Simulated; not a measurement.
# Na4Ag2As2, PBE: a self-consistent calculation at fixed positions

Program: an electronic-structure code (development build), plane waves with its own PAW datasets. The cell is strained, with displaced atoms. It was generated, and needn't be a real material.

## Input

Lengths are in Å, energies in eV and positions fractional. Keys for the starting density, mixing and convergence are left out.

```yaml
crystal:
  lattice:
    - [4.501856, 3.811784, -0.091886]
    - [4.381258, -3.667755, 0.026171]
    - [0.041792, 0.089666, -5.608939]
  atoms:
    - { symbol: Na, position: [0.673657, 0.979572, 0.735677] }
    - { symbol: Na, position: [0.327014, 0.039308, 0.216737] }
    - { symbol: Na, position: [0.969978, 0.679562, 0.269346] }
    - { symbol: Na, position: [0.022154, 0.318675, 0.800691] }
    - { symbol: Ag, position: [0.517233, 0.493125, 0.000982] }
    - { symbol: Ag, position: [0.488542, 0.496657, 0.52221] }
    - { symbol: As, position: [0.216185, 0.779765, 0.739307] }
    - { symbol: As, position: [0.778552, 0.203505, 0.242675] }
kpoints:
  mp_grid: { grid: [3, 3, 3], shift: [0.5, 0.0, 0.5] }
magnetization:
  spin_polarized: false
scf:
  occupations: { method: gaussian, width: 0.0107 }
  lower_state_search: "off"
hamiltonian:
  pseudopotentials: { kind: paw }
  xc: pbe
basis:
  ecutwfc: 420
```

## Result

- Free energy: -30841.9086 eV per cell, -3855.2386 eV per atom (its zero depends on the PAW datasets)
- Energy extrapolated to zero smearing: -30841.9086 eV per cell
- Valence electrons: 104
- k-points at the start of the run: 14
- Spin: not polarised

Electrons near each atom are the smooth valence density's integral over a sphere (radii in Å: Na 1.40, Ag 1.40, As 1.40). The spheres may overlap, only waves up to 11 Å⁻¹ are summed, and the values aren't ionic charges.

| Atom | Electrons |
|---|---|
| Na 1 | 8.26 |
| Na 2 | 8.26 |
| Na 3 | 8.25 |
| Na 4 | 8.28 |
| Ag 5 | 18.13 |
| Ag 6 | 18.19 |
| As 7 | 14.09 |
| As 8 | 14.06 |

Long-wave Fourier components of the smooth valence density, as the integral over the cell of the density times exp(-iG·r), in electrons:

| h k l | d, Å | Re | Im |
|---|---|---|---|
| 1 0 0 | 5.810 | -20.0 | 1.11 |
| 0 1 0 | 5.630 | -18.2 | -1.72 |
| 0 0 1 | 5.606 | 2.36 | 2.00 |
| 1 1 0 | 4.439 | 37.8 | 2.46 |
| 1 0 1 | 4.104 | 14.0 | -0.30 |
| 0 1 -1 | 4.002 | 12.8 | -2.27 |
| 1 0 -1 | 3.968 | -12.0 | 3.47 |
| 0 1 1 | 3.944 | -12.5 | -7.66 |
| 1 -1 0 | 3.737 | -0.31 | -1.02 |
| 1 1 1 | 3.505 | -0.19 | -3.29 |
| 1 1 -1 | 3.457 | -2.50 | -9.24 |
| 1 -1 1 | 3.155 | -17.0 | -0.77 |
| 1 -1 -1 | 3.065 | 16.3 | -1.72 |
| 2 0 0 | 2.905 | 11.0 | -0.85 |

This state isn't known to be the ground state.
